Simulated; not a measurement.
# Cr2As2O6, LDA: a self-consistent calculation at fixed positions

Program: an electronic-structure code (development build), plane waves with its own PAW datasets. The cell is a known structure type with other elements put in, at an estimated volume. It was generated, and needn't be a real material.

## Input

Lengths are in Å, energies in eV and positions fractional. Keys for the starting density, mixing and convergence are left out.

```yaml
crystal:
  lattice:
    - [5.03868863, 0.0, 0.0]
    - [-2.51934482, 4.36363895, 0.0]
    - [-2.51934482, 1.45454632, 4.94538331]
  atoms:
    - { symbol: Cr, position: [0.0, 0.0, 0.0] }
    - { symbol: Cr, position: [0.5, 0.5, 0.5] }
    - { symbol: As, position: [0.25, 0.75, 0.75] }
    - { symbol: As, position: [0.75, 0.25, 0.25] }
    - { symbol: O, position: [0.53, 0.75, 0.75] }
    - { symbol: O, position: [0.25, 0.03, 0.75] }
    - { symbol: O, position: [0.97, 0.47, 0.75] }
    - { symbol: O, position: [0.47, 0.25, 0.25] }
    - { symbol: O, position: [0.75, 0.97, 0.25] }
    - { symbol: O, position: [0.03, 0.53, 0.25] }
kpoints:
  mp_grid: { grid: [4, 4, 4], shift: [0.0, 0.0, 0.5] }
magnetization:
  spin_polarized: false
scf:
  occupations: { method: fermi_dirac }
  lower_state_search: "off"
hamiltonian:
  pseudopotentials: { kind: paw }
  xc: lda
basis:
  ecutwfc: 420
```

## Result

- Free energy: -19499.9634 eV per cell, -1949.9963 eV per atom (its zero depends on the PAW datasets)
- Energy extrapolated to zero smearing: -19499.7301 eV per cell
- Valence electrons: 94
- k-points at the start of the run: 10
- Spin: not polarised

Electrons near each atom are the smooth valence density's integral over a sphere (radii in Å: Cr 1.40, As 1.40, O 0.95). The spheres may overlap, only waves up to 11 Å⁻¹ are summed, and the values aren't ionic charges.

| Atom | Electrons |
|---|---|
| Cr 1 | 13.28 |
| Cr 2 | 13.28 |
| As 3 | 20.20 |
| As 4 | 20.20 |
| O 5 | 6.25 |
| O 6 | 6.25 |
| O 7 | 6.25 |
| O 8 | 6.25 |
| O 9 | 6.25 |
| O 10 | 6.25 |

Long-wave Fourier components of the smooth valence density, as its integral over the cell times exp(-iG·r), in electrons:

| h k l | d, Å | Re | Im |
|---|---|---|---|
| 1 -1 0 | 3.761 | -7.14 | 0.00 |
| 0 1 1 | 3.761 | -7.14 | 0.00 |
| 1 0 -1 | 3.761 | -7.14 | 0.00 |
| 0 1 -1 | 2.826 | 42.5 | 0.00 |
| 1 0 1 | 2.826 | 42.5 | 0.00 |
| 1 -1 -2 | 2.826 | 42.5 | 0.00 |
| 1 1 0 | 2.519 | 23.9 | 0.00 |
| 1 -2 -1 | 2.519 | 23.9 | 0.00 |
| 2 -1 -1 | 2.519 | 23.9 | 0.00 |
| 0 0 2 | 2.473 | -24.2 | 0.00 |
| 1 1 -1 | 2.245 | -16.4 | 0.00 |
| 1 -2 0 | 2.245 | 16.4 | 0.00 |
| 1 -2 -2 | 2.245 | -16.4 | 0.00 |
| 2 -1 0 | 2.245 | -16.4 | 0.00 |

This state isn't known to be the ground state.
